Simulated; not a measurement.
# EuI, r2SCAN: a self-consistent calculation at fixed positions

Program: an electronic-structure code (development build), plane waves with its own PAW datasets. The cell is a known structure type with other elements put in, at an estimated volume. It was generated, and needn't be a real material.

## Input

Lengths are in Å, energies in eV and positions fractional. Keys for the starting density, mixing and convergence are left out.

```yaml
crystal:
  lattice:
    - [4.670858, 0.0, 0.0]
    - [0.0, 4.670858, 0.0]
    - [0.0, 0.0, 4.670858]
  atoms:
    - { symbol: Eu, position: [0.0, 0.0, 0.0] }
    - { symbol: I, position: [0.5, 0.5, 0.5] }
kpoints:
  mp_grid: { grid: [4, 4, 4], shift: [0.0, 0.0, 0.0] }
magnetization:
  spin_polarized: false
scf:
  occupations: { method: fermi_dirac }
hamiltonian:
  pseudopotentials: { kind: paw }
  xc: r2scan
basis:
  ecutwfc: 500
```

## Result

- Free energy: -16301.7132 eV per cell, -8150.8566 eV per atom (its zero depends on the PAW datasets)
- Energy extrapolated to zero smearing: -16301.5952 eV per cell
- Valence electrons: 34
- k-points at the start of the run: 36 (the crystal's symmetry wasn't imposed)
- Spin: not polarised

Electrons near each atom are the smooth valence density's integral over a sphere (radii in Å: Eu 1.40, I 1.40). The spheres may overlap, only waves up to 11 Å⁻¹ are summed, and the values aren't ionic charges.

| Atom | Electrons |
|---|---|
| Eu 1 | 14.68 |
| I 2 | 15.04 |

Long-wave Fourier components of the smooth valence density, as its integral over the cell times exp(-iG·r), in electrons:

| h k l | d, Å | Re | Im |
|---|---|---|---|
| 0 0 1 | 4.671 | -0.67 | 0.00 |
| 0 1 0 | 4.671 | -0.66 | 0.00 |
| 1 0 0 | 4.671 | -0.66 | 0.00 |
| 0 1 1 | 3.303 | 21.4 | 0.00 |
| 0 1 -1 | 3.303 | 21.4 | 0.00 |
| 1 0 1 | 3.303 | 21.4 | 0.00 |
| 1 0 -1 | 3.303 | 21.4 | 0.00 |
| 1 1 0 | 3.303 | 21.4 | 0.00 |
| 1 -1 0 | 3.303 | 21.4 | 0.00 |
| 1 1 1 | 2.697 | -0.21 | 0.00 |
| 1 1 -1 | 2.697 | -0.21 | 0.00 |
| 1 -1 1 | 2.697 | -0.21 | 0.00 |
| 1 -1 -1 | 2.697 | -0.22 | 0.00 |
| 0 0 2 | 2.335 | 15.4 | 0.00 |

This state isn't known to be the ground state.
